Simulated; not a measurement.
# Tb2Se2O5Ti2, a composed functional: a self-consistent calculation at fixed positions

Program: an electronic-structure code (development build), plane waves with its own PAW datasets. The cell is a known structure type with other elements put in, then strained and with its atoms displaced. It was generated, and needn't be a real material.

## Input

Lengths are in Å, energies in eV and positions fractional. Keys for the starting density, mixing and convergence are left out.

```yaml
crystal:
  lattice:
    - [0.256385, 3.85132, -0.094466]
    - [3.880839, 0.256385, 0.060444]
    - [1.886121, 2.33906, -11.387084]
  atoms:
    - { symbol: Tb, position: [0.153974, 0.160242, 0.66856] }
    - { symbol: Tb, position: [0.849255, 0.824802, 0.334714] }
    - { symbol: Se, position: [0.710024, 0.695208, 0.582474] }
    - { symbol: Se, position: [0.283167, 0.319324, 0.409152] }
    - { symbol: O, position: [0.098901, 0.584541, 0.800974] }
    - { symbol: O, position: [0.588479, 0.0603, 0.806529] }
    - { symbol: O, position: [0.886933, 0.410148, 0.200429] }
    - { symbol: O, position: [0.403456, 0.912473, 0.193715] }
    - { symbol: Ti, position: [0.57121, 0.586684, 0.845432] }
    - { symbol: Ti, position: [0.433198, 0.414257, 0.159189] }
    - { symbol: O, position: [0.468433, 0.484502, 0.005098] }
kpoints:
  mp_grid: { grid: [5, 5, 2], shift: [0.5, 0.0, 0.0] }
magnetization:
  spin_polarized: false
scf:
  occupations: { method: fermi_dirac }
  lower_state_search: "off"
hamiltonian:
  pseudopotentials: { kind: paw }
  xc: { exchange: pbe, correlation: lda }
basis:
  ecutwfc: 420
```

## Result

- Free energy: -38980.5422 eV per cell, -3543.6857 eV per atom (its zero depends on the PAW datasets)
- Energy extrapolated to zero smearing: -38980.2449 eV per cell
- Valence electrons: 124
- k-points at the start of the run: 26
- Spin: not polarised

Electrons near each atom are the smooth valence density's integral over a sphere (radii in Å: Tb 1.40, Se 1.40, O 0.95, Ti 1.40). The spheres may overlap, only waves up to 11 Å⁻¹ are summed, and the values aren't ionic charges.

| Atom | Electrons |
|---|---|
| Tb 1 | 16.94 |
| Tb 2 | 16.99 |
| Se 3 | 15.30 |
| Se 4 | 15.32 |
| O 5 | 5.75 |
| O 6 | 5.76 |
| O 7 | 5.75 |
| O 8 | 5.74 |
| Ti 9 | 11.86 |
| Ti 10 | 11.96 |
| O 11 | 5.78 |

Long-wave Fourier components of the smooth valence density, as its integral over the cell times exp(-iG·r), in electrons:

| h k l | d, Å | Re | Im |
|---|---|---|---|
| 0 0 1 | 11.354 | -18.3 | -0.92 |
| 0 0 2 | 5.677 | -22.6 | 0.95 |
| 0 1 0 | 3.822 | -15.1 | 1.29 |
| 1 0 1 | 3.802 | -15.2 | -0.92 |
| 0 0 3 | 3.785 | 0.21 | -0.36 |
| 0 1 1 | 3.776 | -10.6 | 1.04 |
| 1 0 0 | 3.737 | -10.7 | -0.94 |
| 1 0 2 | 3.487 | -12.9 | 1.48 |
| 0 1 -1 | 3.486 | -10.8 | -3.58 |
| 0 1 2 | 3.384 | -17.2 | -0.97 |
| 1 0 -1 | 3.341 | -16.7 | -1.32 |
| 1 0 3 | 3.003 | -1.08 | -3.96 |
| 0 1 -2 | 2.993 | -2.63 | 1.99 |
| 1 1 1 | 2.915 | 44.8 | -0.14 |

This state isn't known to be the ground state.
